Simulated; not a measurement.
# InNdAg2, PBE: a self-consistent calculation at fixed positions

Program: an electronic-structure code (development build), plane waves with its own PAW datasets. The cell is a known structure type with other elements put in, then strained and with its atoms displaced. It was generated, and needn't be a real material.

## Input

Lengths are in Å, energies in eV and positions fractional. Keys for the starting density, mixing and convergence are left out.

```yaml
crystal:
  lattice:
    - [-0.001388, 3.529448, 3.456136]
    - [3.642792, -0.10226, 3.557009]
    - [3.566885, 3.554413, -0.026353]
  atoms:
    - { symbol: In, position: [0.092668, 0.975919, 0.982726] }
    - { symbol: Nd, position: [0.485102, 0.41633, 0.534375] }
    - { symbol: Ag, position: [0.216049, 0.214852, 0.249429] }
    - { symbol: Ag, position: [0.708667, 0.700764, 0.77751] }
kpoints:
  mp_grid: { grid: [5, 4, 5], shift: [0.5, 0.0, 0.5] }
magnetization:
  spin_polarized: false
scf:
  occupations: { method: fermi_dirac }
  lower_state_search: "off"
hamiltonian:
  pseudopotentials: { kind: paw }
  xc: pbe
basis:
  ecutwfc: 420
```

## Result

- Free energy: -28108.6326 eV per cell, -7027.1582 eV per atom (its zero depends on the PAW datasets)
- Energy extrapolated to zero smearing: -28108.3085 eV per cell
- Valence electrons: 65
- k-points at the start of the run: 51
- Spin: not polarised

Electrons near each atom are the smooth valence density's integral over a sphere (radii in Å: In 1.40, Nd 1.40, Ag 1.40). The spheres may overlap, only waves up to 11 Å⁻¹ are summed, and the values aren't ionic charges.

| Atom | Electrons |
|---|---|
| In 1 | 11.59 |
| Nd 2 | 11.58 |
| Ag 3 | 18.15 |
| Ag 4 | 18.15 |

Long-wave Fourier components of the smooth valence density, as its integral over the cell times exp(-iG·r), in electrons:

| h k l | d, Å | Re | Im |
|---|---|---|---|
| 0 1 0 | 4.232 | 0.30 | -3.53 |
| 0 0 1 | 4.115 | 3.33 | 2.75 |
| 1 0 0 | 4.074 | -1.66 | -6.20 |
| 1 1 1 | 4.074 | 0.20 | -6.76 |
| 0 1 1 | 3.604 | -11.8 | -0.39 |
| 1 0 1 | 3.591 | -12.3 | -9.24 |
| 1 1 0 | 3.518 | -10.4 | -12.5 |
| 1 -1 0 | 2.571 | 31.7 | -7.12 |
| 0 1 -1 | 2.558 | 30.8 | 11.3 |
| 1 2 1 | 2.543 | 26.4 | 16.9 |
| 1 1 2 | 2.518 | 31.6 | 6.67 |
| 1 0 -1 | 2.492 | 29.8 | 4.31 |
| 2 1 1 | 2.469 | 25.0 | 10.5 |
| 1 -1 1 | 2.200 | 3.22 | -0.94 |

This state isn't known to be the ground state.
